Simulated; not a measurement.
# FeSn2S4, PBEsol: a self-consistent calculation at fixed positions

Program: an electronic-structure code (development build), plane waves with its own PAW datasets. The cell is a known structure type with other elements put in, at an estimated volume. It was generated, and needn't be a real material.

## Input

Lengths are in Å, energies in eV and positions fractional. Keys for the starting density, mixing and convergence are left out.

```yaml
crystal:
  lattice:
    - [3.759402, 0.0, 0.0]
    - [-1.879701, 3.255741, 0.0]
    - [0.0, 0.0, 12.403764]
  atoms:
    - { symbol: Fe, position: [0.0, 0.0, 0.5] }
    - { symbol: Sn, position: [0.3333, 0.6667, 0.2092] }
    - { symbol: Sn, position: [0.6667, 0.3333, 0.7908] }
    - { symbol: S, position: [0.3333, 0.6667, 0.8694] }
    - { symbol: S, position: [0.6667, 0.3333, 0.1306] }
    - { symbol: S, position: [0.3333, 0.6667, 0.3927] }
    - { symbol: S, position: [0.6667, 0.3333, 0.6073] }
kpoints:
  mp_grid: { grid: [6, 6, 2], shift: [0.0, 0.0, 0.0] }
magnetization:
  spin_polarized: false
scf:
  occupations: { method: fermi_dirac }
  lower_state_search: "off"
hamiltonian:
  pseudopotentials: { kind: paw }
  xc: pbesol
basis:
  ecutwfc: 420
```

## Result

- Free energy: -19886.1842 eV per cell, -2840.8835 eV per atom (its zero depends on the PAW datasets)
- Energy extrapolated to zero smearing: -19886.0577 eV per cell
- Valence electrons: 68
- k-points at the start of the run: 26
- Spin: not polarised

Electrons near each atom are the smooth valence density's integral over a sphere (radii in Å: Fe 1.40, Sn 1.40, S 1.32). The spheres may overlap, only waves up to 11 Å⁻¹ are summed, and the values aren't ionic charges.

| Atom | Electrons |
|---|---|
| Fe 1 | 15.33 |
| Sn 2 | 12.64 |
| Sn 3 | 12.64 |
| S 4 | 5.51 |
| S 5 | 5.51 |
| S 6 | 5.36 |
| S 7 | 5.36 |

Long-wave Fourier components of the smooth valence density, as its integral over the cell times exp(-iG·r), in electrons:

| h k l | d, Å | Re | Im |
|---|---|---|---|
| 0 0 1 | 12.404 | -10.0 | 0.00 |
| 0 0 2 | 6.202 | -4.61 | 0.00 |
| 0 0 3 | 4.135 | -29.8 | 0.00 |
| 1 0 0 | 3.256 | -2.68 | 0.00 |
| 0 1 0 | 3.256 | -2.68 | 0.00 |
| 1 -1 0 | 3.256 | -2.70 | 0.00 |
| 0 1 1 | 3.149 | -0.04 | 0.00 |
| 0 1 -1 | 3.149 | -27.2 | 0.00 |
| 1 0 1 | 3.149 | -27.2 | 0.00 |
| 1 0 -1 | 3.149 | -0.04 | 0.00 |
| 1 -1 1 | 3.149 | -0.05 | 0.00 |
| 1 -1 -1 | 3.149 | -27.2 | 0.00 |
| 0 0 4 | 3.101 | 9.70 | 0.00 |
| 0 1 2 | 2.883 | 16.1 | 0.00 |

This state isn't known to be the ground state.
